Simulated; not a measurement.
# Ir2In4S8, a composed functional: a self-consistent calculation at fixed positions

Program: an electronic-structure code (development build), plane waves with its own PAW datasets. The cell is a known structure type with other elements put in, then strained and with its atoms displaced. It was generated, and needn't be a real material.

## Input

Lengths are in Å, energies in eV and positions fractional. Keys for the starting density, mixing and convergence are left out.

```yaml
crystal:
  lattice:
    - [-0.033878, 5.491916, 5.383637]
    - [5.314162, -0.010536, 5.360295]
    - [5.211815, 5.366227, 0.091811]
  atoms:
    - { symbol: Ir, position: [0.001546, 0.007305, 0.991283] }
    - { symbol: Ir, position: [0.266806, 0.238713, 0.245537] }
    - { symbol: In, position: [0.635589, 0.626525, 0.614866] }
    - { symbol: In, position: [0.134936, 0.622437, 0.624765] }
    - { symbol: In, position: [0.615066, 0.625441, 0.131339] }
    - { symbol: In, position: [0.6258, 0.135819, 0.616236] }
    - { symbol: S, position: [0.377471, 0.382031, 0.384264] }
    - { symbol: S, position: [0.406691, 0.862545, 0.861789] }
    - { symbol: S, position: [0.392483, 0.383626, 0.841743] }
    - { symbol: S, position: [0.859608, 0.403583, 0.85694] }
    - { symbol: S, position: [0.857121, 0.388139, 0.382199] }
    - { symbol: S, position: [0.871737, 0.861732, 0.869482] }
    - { symbol: S, position: [0.390764, 0.837423, 0.379878] }
    - { symbol: S, position: [0.868432, 0.869778, 0.405799] }
kpoints:
  mp_grid: { grid: [3, 3, 3], shift: [0.0, 0.5, 0.0] }
magnetization:
  spin_polarized: false
scf:
  occupations: { method: gaussian, width: 0.1731 }
  lower_state_search: "off"
hamiltonian:
  pseudopotentials: { kind: paw }
  xc: { exchange: r2scan, correlation: pbe }
basis:
  ecutwfc: 500
```

## Result

- Free energy: -53590.4438 eV per cell, -3827.8888 eV per atom (its zero depends on the PAW datasets)
- Energy extrapolated to zero smearing: -53590.3546 eV per cell
- Valence electrons: 134
- k-points at the start of the run: 14
- Spin: not polarised

Electrons near each atom are the smooth valence density's integral over a sphere (radii in Å: Ir 1.40, In 1.40, S 1.32). The spheres may overlap, only waves up to 11 Å⁻¹ are summed, and the values aren't ionic charges.

| Atom | Electrons |
|---|---|
| Ir 1 | 15.62 |
| Ir 2 | 15.65 |
| In 3 | 11.51 |
| In 4 | 11.46 |
| In 5 | 11.47 |
| In 6 | 11.45 |
| S 7 | 5.45 |
| S 8 | 5.40 |
| S 9 | 5.45 |
| S 10 | 5.41 |
| S 11 | 5.40 |
| S 12 | 5.39 |
| S 13 | 5.48 |
| S 14 | 5.41 |

Long-wave Fourier components of the smooth valence density, as its integral over the cell times exp(-iG·r), in electrons:

| h k l | d, Å | Re | Im |
|---|---|---|---|
| 1 0 0 | 6.240 | -5.18 | 2.89 |
| 0 1 0 | 6.207 | -3.21 | 2.38 |
| 1 1 1 | 6.190 | -2.79 | -2.41 |
| 0 0 1 | 6.050 | -4.34 | 3.00 |
| 1 0 1 | 5.432 | 0.16 | 1.68 |
| 1 1 0 | 5.325 | 1.10 | -0.30 |
| 0 1 1 | 5.278 | 1.78 | -1.15 |
| 2 1 1 | 3.844 | 24.0 | 1.13 |
| 1 -1 0 | 3.835 | 24.3 | -1.25 |
| 1 2 1 | 3.774 | 24.1 | -0.38 |
| 0 1 -1 | 3.762 | 24.1 | -0.16 |
| 1 1 2 | 3.738 | 23.9 | 1.51 |
| 1 0 -1 | 3.724 | 23.8 | -3.83 |
| 2 0 1 | 3.300 | 24.9 | 20.3 |

This state isn't known to be the ground state.
